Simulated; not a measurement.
# Ge4Cu8Ba, a composed functional: a self-consistent calculation at fixed positions

Program: an electronic-structure code (development build), plane waves with its own PAW datasets. The cell is a known structure type with other elements put in, then strained and with its atoms displaced. It was generated, and needn't be a real material.

## Input

Lengths are in Å, energies in eV and positions fractional. Keys for the starting density, mixing and convergence are left out.

```yaml
crystal:
  lattice:
    - [0.043207, -0.017573, 3.806418]
    - [5.005519, -4.937858, 1.983078]
    - [5.043554, 5.0191, -1.869524]
  atoms:
    - { symbol: Ge, position: [0.419919, 0.815715, 0.663454] }
    - { symbol: Ge, position: [0.227939, 0.340788, 0.805204] }
    - { symbol: Ge, position: [0.60393, 0.187614, 0.344421] }
    - { symbol: Ge, position: [0.761169, 0.666157, 0.194024] }
    - { symbol: Cu, position: [0.676279, 0.561917, 0.87858] }
    - { symbol: Cu, position: [0.257328, 0.112975, 0.564088] }
    - { symbol: Cu, position: [0.328201, 0.440482, 0.104052] }
    - { symbol: Cu, position: [0.765158, 0.905584, 0.436348] }
    - { symbol: Cu, position: [0.339536, 0.644572, 0.380206] }
    - { symbol: Cu, position: [0.011509, 0.630281, 0.652717] }
    - { symbol: Cu, position: [0.636465, 0.348527, 0.617022] }
    - { symbol: Cu, position: [0.991684, 0.378783, 0.33739] }
    - { symbol: Ba, position: [0.980356, 0.995869, 0.00393] }
kpoints:
  mp_grid: { grid: [5, 3, 3], shift: [0.5, 0.5, 0.5] }
magnetization:
  spin_polarized: false
scf:
  occupations: { method: fermi_dirac }
  lower_state_search: "off"
hamiltonian:
  pseudopotentials: { kind: paw }
  xc: { exchange: r2scan, correlation: pbesol }
basis:
  ecutwfc: 500
```

## Result

- Free energy: -76294.7528 eV per cell, -5868.8271 eV per atom (its zero depends on the PAW datasets)
- Energy extrapolated to zero smearing: -76294.6620 eV per cell
- Valence electrons: 218
- k-points at the start of the run: 23
- Spin: not polarised

Electrons near each atom are the smooth valence density's integral over a sphere (radii in Å: Ge 1.40, Cu 1.40, Ba 1.40). The spheres may overlap, only waves up to 11 Å⁻¹ are summed, and the values aren't ionic charges.

| Atom | Electrons |
|---|---|
| Ge 1 | 13.56 |
| Ge 2 | 13.53 |
| Ge 3 | 13.73 |
| Ge 4 | 13.49 |
| Cu 5 | 18.98 |
| Cu 6 | 19.12 |
| Cu 7 | 18.97 |
| Cu 8 | 19.15 |
| Cu 9 | 19.01 |
| Cu 10 | 19.05 |
| Cu 11 | 19.06 |
| Cu 12 | 19.06 |
| Ba 13 | 7.42 |

Long-wave Fourier components of the smooth valence density, as its integral over the cell times exp(-iG·r), in electrons:

| h k l | d, Å | Re | Im |
|---|---|---|---|
| 0 0 1 | 7.124 | -49.1 | 0.86 |
| 0 1 0 | 7.008 | -47.0 | -0.77 |
| 0 1 1 | 5.023 | -25.1 | 1.05 |
| 0 1 -1 | 4.969 | -22.5 | 1.92 |
| 1 1 0 | 3.586 | -15.8 | 6.28 |
| 1 1 -1 | 3.565 | -16.3 | -1.72 |
| 0 0 2 | 3.562 | -4.23 | -0.12 |
| 1 0 0 | 3.543 | -12.1 | 0.40 |
| 1 0 -1 | 3.532 | -8.70 | 3.29 |
| 0 2 0 | 3.504 | 1.51 | -0.70 |
| 0 1 2 | 3.189 | 26.9 | -3.06 |
| 0 1 -2 | 3.162 | 28.2 | -1.76 |
| 0 2 1 | 3.158 | 24.8 | 0.52 |
| 0 2 -1 | 3.131 | 22.0 | 4.74 |

This state isn't known to be the ground state.
